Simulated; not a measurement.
# As4Se6, PBE: a self-consistent calculation at fixed positions

Program: an electronic-structure code (development build), plane waves with its own PAW datasets. The cell is strained, with displaced atoms. It was generated, and needn't be a real material.

## Input

Lengths are in Å, energies in eV and positions fractional. Keys for the starting density, mixing and convergence are left out.

```yaml
crystal:
  lattice:
    - [0.006703, 3.851973, 0.009512]
    - [6.922043, -1.913973, -0.005475]
    - [0.841596, -0.022193, -9.570055]
  atoms:
    - { symbol: As, position: [0.190149, 0.392577, 0.840921] }
    - { symbol: As, position: [0.825229, 0.628217, 0.127992] }
    - { symbol: As, position: [0.601064, 0.28583, 0.520752] }
    - { symbol: As, position: [0.377097, 0.788932, 0.40725] }
    - { symbol: Se, position: [0.90818, 0.996446, 0.708075] }
    - { symbol: Se, position: [0.925974, 0.929877, 0.268344] }
    - { symbol: Se, position: [0.809142, 0.545342, 0.702515] }
    - { symbol: Se, position: [0.246456, 0.392055, 0.356611] }
    - { symbol: Se, position: [0.341708, 0.734961, 0.973308] }
    - { symbol: Se, position: [0.666158, 0.282196, 0.014057] }
kpoints:
  mp_grid: { grid: [5, 3, 2], shift: [0.0, 0.0, 0.5] }
magnetization:
  spin_polarized: false
scf:
  occupations: { method: fermi_dirac }
  lower_state_search: "off"
hamiltonian:
  pseudopotentials: { kind: paw }
  xc: pbe
basis:
  ecutwfc: 420
```

## Result

- Free energy: -52237.1616 eV per cell, -5223.7162 eV per atom (its zero depends on the PAW datasets)
- Energy extrapolated to zero smearing: -52237.0827 eV per cell
- Valence electrons: 156
- k-points at the start of the run: 15
- Spin: not polarised

Electrons near each atom are the smooth valence density's integral over a sphere (radii in Å: As 1.40, Se 1.40). The spheres may overlap, only waves up to 11 Å⁻¹ are summed, and the values aren't ionic charges.

| Atom | Electrons |
|---|---|
| As 1 | 13.91 |
| As 2 | 13.90 |
| As 3 | 13.81 |
| As 4 | 13.74 |
| Se 5 | 14.63 |
| Se 6 | 14.96 |
| Se 7 | 14.98 |
| Se 8 | 14.96 |
| Se 9 | 14.92 |
| Se 10 | 14.92 |

Long-wave Fourier components of the smooth valence density, as its integral over the cell times exp(-iG·r), in electrons:

| h k l | d, Å | Re | Im |
|---|---|---|---|
| 0 0 1 | 9.570 | 2.17 | -0.75 |
| 0 1 0 | 6.899 | -21.6 | 2.86 |
| 0 1 1 | 5.845 | 3.61 | 0.29 |
| 0 1 -1 | 5.377 | -23.3 | 14.8 |
| 0 0 2 | 4.785 | -1.68 | 10.9 |
| 0 1 2 | 4.104 | -6.71 | -14.3 |
| 0 1 -2 | 3.780 | -14.3 | -7.16 |
| 1 0 0 | 3.714 | 5.16 | 10.0 |
| 1 -1 0 | 3.706 | 3.18 | -0.60 |
| 1 -1 -1 | 3.490 | -9.17 | 3.74 |
| 1 0 1 | 3.485 | -4.47 | 8.81 |
| 0 2 0 | 3.449 | -7.95 | 26.7 |
| 1 0 -1 | 3.440 | 10.8 | -1.89 |
| 1 -1 1 | 3.424 | -10.5 | -5.81 |

This state isn't known to be the ground state.
